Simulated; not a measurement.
# Se2LiV, PBEsol: a self-consistent calculation at fixed positions

Program: an electronic-structure code (development build), plane waves with its own PAW datasets. The cell is a known structure type with other elements put in, then strained and with its atoms displaced. It was generated, and needn't be a real material.

## Input

Lengths are in Å, energies in eV and positions fractional. Keys for the starting density, mixing and convergence are left out.

```yaml
crystal:
  lattice:
    - [3.620653, -0.051827, -0.072363]
    - [-1.85521, 3.089329, 0.024333]
    - [-0.131401, -0.024844, 6.187985]
  atoms:
    - { symbol: Se, position: [0.33601, 0.657879, 0.243654] }
    - { symbol: Se, position: [0.653296, 0.315419, 0.758188] }
    - { symbol: Li, position: [0.968409, 0.005482, 0.507974] }
    - { symbol: V, position: [0.000127, 0.995316, 0.016165] }
kpoints:
  mp_grid: { grid: [6, 6, 3], shift: [0.5, 0.0, 0.0] }
magnetization:
  spin_polarized: false
scf:
  occupations: { method: fermi_dirac }
  lower_state_search: "off"
hamiltonian:
  pseudopotentials: { kind: paw }
  xc: pbesol
basis:
  ecutwfc: 420
```

## Result

- Free energy: -13940.1132 eV per cell, -3485.0283 eV per atom (its zero depends on the PAW datasets)
- Energy extrapolated to zero smearing: -13940.0600 eV per cell
- Valence electrons: 48
- k-points at the start of the run: 54
- Spin: not polarised

Electrons near each atom are the smooth valence density's integral over a sphere (radii in Å: Se 1.40, Li 1.40, V 1.40). The spheres may overlap, only waves up to 11 Å⁻¹ are summed, and the values aren't ionic charges.

| Atom | Electrons |
|---|---|
| Se 1 | 15.22 |
| Se 2 | 15.12 |
| Li 3 | 2.95 |
| V 4 | 12.18 |

Long-wave Fourier components of the smooth valence density, as its integral over the cell times exp(-iG·r), in electrons:

| h k l | d, Å | Re | Im |
|---|---|---|---|
| 0 0 1 | 6.184 | 10.2 | -1.03 |
| 1 -1 0 | 3.155 | -0.33 | 0.74 |
| 0 0 2 | 3.092 | -12.0 | -1.65 |
| 1 0 0 | 3.075 | -1.72 | -0.04 |
| 0 1 0 | 3.062 | -0.14 | -0.70 |
| 1 -1 -1 | 2.847 | -12.6 | 0.91 |
| 1 0 -1 | 2.798 | 23.0 | 1.01 |
| 1 -1 1 | 2.775 | 23.6 | -2.36 |
| 0 1 -1 | 2.754 | -12.5 | -0.67 |
| 0 1 1 | 2.735 | 23.4 | 0.95 |
| 1 0 1 | 2.711 | -11.6 | -1.54 |
| 1 -1 -2 | 2.244 | 14.7 | 1.35 |
| 1 0 -2 | 2.225 | 18.3 | 2.24 |
| 0 1 -2 | 2.185 | 14.3 | 2.18 |

This state isn't known to be the ground state.
